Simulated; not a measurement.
# Cd8Cl16, a composed functional: a self-consistent calculation at fixed positions

Program: an electronic-structure code (development build), plane waves with its own PAW datasets. The cell is strained, with displaced atoms. It was generated, and needn't be a real material.

## Input

Lengths are in Å, energies in eV and positions fractional. Keys for the starting density, mixing and convergence are left out.

```yaml
crystal:
  lattice:
    - [-5.180317, -1.68473, -3.361033]
    - [-0.002604, 4.169749, -6.719711]
    - [4.903208, -10.916473, -6.719348]
  atoms:
    - { symbol: Cd, position: [0.034766, 0.976107, 0.989823] }
    - { symbol: Cd, position: [0.016138, 0.475846, 0.99504] }
    - { symbol: Cd, position: [0.008617, 0.260424, 0.245576] }
    - { symbol: Cd, position: [0.024438, 0.72495, 0.227892] }
    - { symbol: Cd, position: [0.037797, 0.982642, 0.472949] }
    - { symbol: Cd, position: [0.976732, 0.49046, 0.504545] }
    - { symbol: Cd, position: [0.027861, 0.249339, 0.742045] }
    - { symbol: Cd, position: [0.992783, 0.723777, 0.739941] }
    - { symbol: Cl, position: [0.268312, 0.447606, 0.818073] }
    - { symbol: Cl, position: [0.247872, 0.937402, 0.80895] }
    - { symbol: Cl, position: [0.258394, 0.186398, 0.051478] }
    - { symbol: Cl, position: [0.235964, 0.665217, 0.067553] }
    - { symbol: Cl, position: [0.262735, 0.433639, 0.29569] }
    - { symbol: Cl, position: [0.215962, 0.947244, 0.308572] }
    - { symbol: Cl, position: [0.220235, 0.165527, 0.556641] }
    - { symbol: Cl, position: [0.254992, 0.668145, 0.562161] }
    - { symbol: Cl, position: [0.716025, 0.294056, 0.445666] }
    - { symbol: Cl, position: [0.743532, 0.812574, 0.43556] }
    - { symbol: Cl, position: [0.770267, 0.059272, 0.682175] }
    - { symbol: Cl, position: [0.737869, 0.588721, 0.697087] }
    - { symbol: Cl, position: [0.754184, 0.311568, 0.923092] }
    - { symbol: Cl, position: [0.736682, 0.815397, 0.946544] }
    - { symbol: Cl, position: [0.756062, 0.067058, 0.192945] }
    - { symbol: Cl, position: [0.753285, 0.542802, 0.193515] }
kpoints:
  mp_grid: { grid: [3, 3, 2], shift: [0.5, 0.0, 0.5] }
magnetization:
  spin_polarized: false
scf:
  occupations: { method: fermi_dirac }
  lower_state_search: "off"
hamiltonian:
  pseudopotentials: { kind: paw }
  xc: { exchange: r2scan, correlation: pbesol }
basis:
  ecutwfc: 500
```

## Result

- Free energy: -83631.6270 eV per cell, -3484.6511 eV per atom (its zero depends on the PAW datasets)
- Energy extrapolated to zero smearing: -83631.6270 eV per cell
- Valence electrons: 272
- k-points at the start of the run: 9
- Spin: not polarised

Electrons near each atom are the smooth valence density's integral over a sphere (radii in Å: Cd 1.40, Cl 1.28). The spheres may overlap, only waves up to 11 Å⁻¹ are summed, and the values aren't ionic charges.

| Atom | Electrons |
|---|---|
| Cd 1 | 18.41 |
| Cd 2 | 18.48 |
| Cd 3 | 18.50 |
| Cd 4 | 18.58 |
| Cd 5 | 18.61 |
| Cd 6 | 18.36 |
| Cd 7 | 18.43 |
| Cd 8 | 18.54 |
| Cl 9 | 6.21 |
| Cl 10 | 6.22 |
| Cl 11 | 6.23 |
| Cl 12 | 6.31 |
| Cl 13 | 6.22 |
| Cl 14 | 6.32 |
| Cl 15 | 6.25 |
| Cl 16 | 6.20 |
| Cl 17 | 6.18 |
| Cl 18 | 6.18 |
| Cl 19 | 6.20 |
| Cl 20 | 6.26 |
| Cl 21 | 6.20 |
| Cl 22 | 6.18 |
| Cl 23 | 6.19 |
| Cl 24 | 6.24 |

Long-wave Fourier components of the smooth valence density, as its integral over the cell times exp(-iG·r), in electrons:

| h k l | d, Å | Re | Im |
|---|---|---|---|
| 0 0 1 | 13.481 | 1.65 | -0.75 |
| 0 1 0 | 7.510 | -6.54 | -0.23 |
| 0 1 -1 | 6.741 | -1.19 | 1.89 |
| 0 0 2 | 6.740 | -1.47 | -1.21 |
| 0 1 1 | 6.394 | -3.92 | -0.91 |
| 1 0 0 | 5.982 | 139 | -12.6 |
| 1 0 1 | 5.893 | -1.16 | -6.95 |
| 1 1 0 | 5.614 | -5.10 | -5.74 |
| 1 1 1 | 5.439 | -0.07 | -0.99 |
| 0 1 -2 | 5.178 | 2.26 | -8.47 |
| 1 0 -1 | 5.124 | 3.27 | -4.00 |
| 1 0 2 | 4.960 | -2.00 | -5.42 |
| 1 1 -1 | 4.960 | -4.67 | 12.4 |
| 0 1 2 | 4.869 | 10.9 | 10.1 |

This state isn't known to be the ground state.
